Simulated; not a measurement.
# Ba2Ti2O6, r2SCAN: a self-consistent calculation at fixed positions

Program: an electronic-structure code (development build), plane waves with its own PAW datasets. The cell matches entry 5910149 of the Crystallography Open Database, at 0.965 times its volume per atom.

## Input

Lengths are in Å, energies in eV and positions fractional. Keys for the starting density, mixing and convergence are left out.

```yaml
crystal:
  lattice:
    - [3.92266509, 0.0, 3.92266509]
    - [0.0, 3.92266509, 0.0]
    - [3.92266509, 0.0, -3.92266509]
  atoms:
    - { symbol: Ba, position: [0.0, 0.0, 0.0] }
    - { symbol: Ba, position: [0.5, 0.0, 0.5] }
    - { symbol: Ti, position: [0.0, 0.5, 0.5] }
    - { symbol: Ti, position: [0.5, 0.5, 0.0] }
    - { symbol: O, position: [0.25, 0.5, 0.25] }
    - { symbol: O, position: [0.75, 0.5, 0.75] }
    - { symbol: O, position: [0.25, 0.5, 0.75] }
    - { symbol: O, position: [0.75, 0.5, 0.25] }
    - { symbol: O, position: [0.0, 0.0, 0.5] }
    - { symbol: O, position: [0.5, 0.0, 0.0] }
kpoints:
  mp_grid: { grid: [3, 5, 3], shift: [0.0, 0.5, 0.0] }
magnetization:
  spin_polarized: false
scf:
  occupations: { method: gaussian, width: 0.0409 }
hamiltonian:
  pseudopotentials: { kind: paw }
  xc: r2scan
basis:
  ecutwfc: 500
```

## Result

- Free energy: -20367.3625 eV per cell, -2036.7363 eV per atom (its zero depends on the PAW datasets)
- Energy extrapolated to zero smearing: -20367.3625 eV per cell
- Valence electrons: 80
- k-points at the start of the run: 9
- Spin: not polarised

Electrons near each atom are the smooth valence density's integral over a sphere (radii in Å: Ba 1.40, Ti 1.40, O 0.95). The spheres may overlap, only waves up to 11 Å⁻¹ are summed, and the values aren't ionic charges.

| Atom | Electrons |
|---|---|
| Ba 1 | 7.48 |
| Ba 2 | 7.48 |
| Ti 3 | 11.96 |
| Ti 4 | 11.96 |
| O 5 | 5.79 |
| O 6 | 5.79 |
| O 7 | 5.79 |
| O 8 | 5.79 |
| O 9 | 5.79 |
| O 10 | 5.79 |

Long-wave Fourier components of the smooth valence density, as its integral over the cell times exp(-iG·r), in electrons:

| h k l | d, Å | Re | Im |
|---|---|---|---|
| 1 0 1 | 3.923 | -17.0 | 0.00 |
| 0 1 0 | 3.923 | -17.0 | 0.00 |
| 1 0 -1 | 3.923 | -17.0 | 0.00 |
| 0 0 2 | 2.774 | 10.6 | 0.00 |
| 1 1 1 | 2.774 | 10.6 | 0.00 |
| 1 1 -1 | 2.774 | 10.6 | 0.00 |
| 1 -1 1 | 2.774 | 10.6 | 0.00 |
| 1 -1 -1 | 2.774 | 10.6 | 0.00 |
| 2 0 0 | 2.774 | 10.6 | 0.00 |
| 0 1 2 | 2.265 | 13.8 | 0.00 |
| 0 1 -2 | 2.265 | 13.8 | 0.00 |
| 2 1 0 | 2.265 | 13.8 | 0.00 |
| 2 -1 0 | 2.265 | 13.8 | 0.00 |
| 2 0 2 | 1.961 | 28.8 | 0.00 |

This state isn't known to be the ground state.
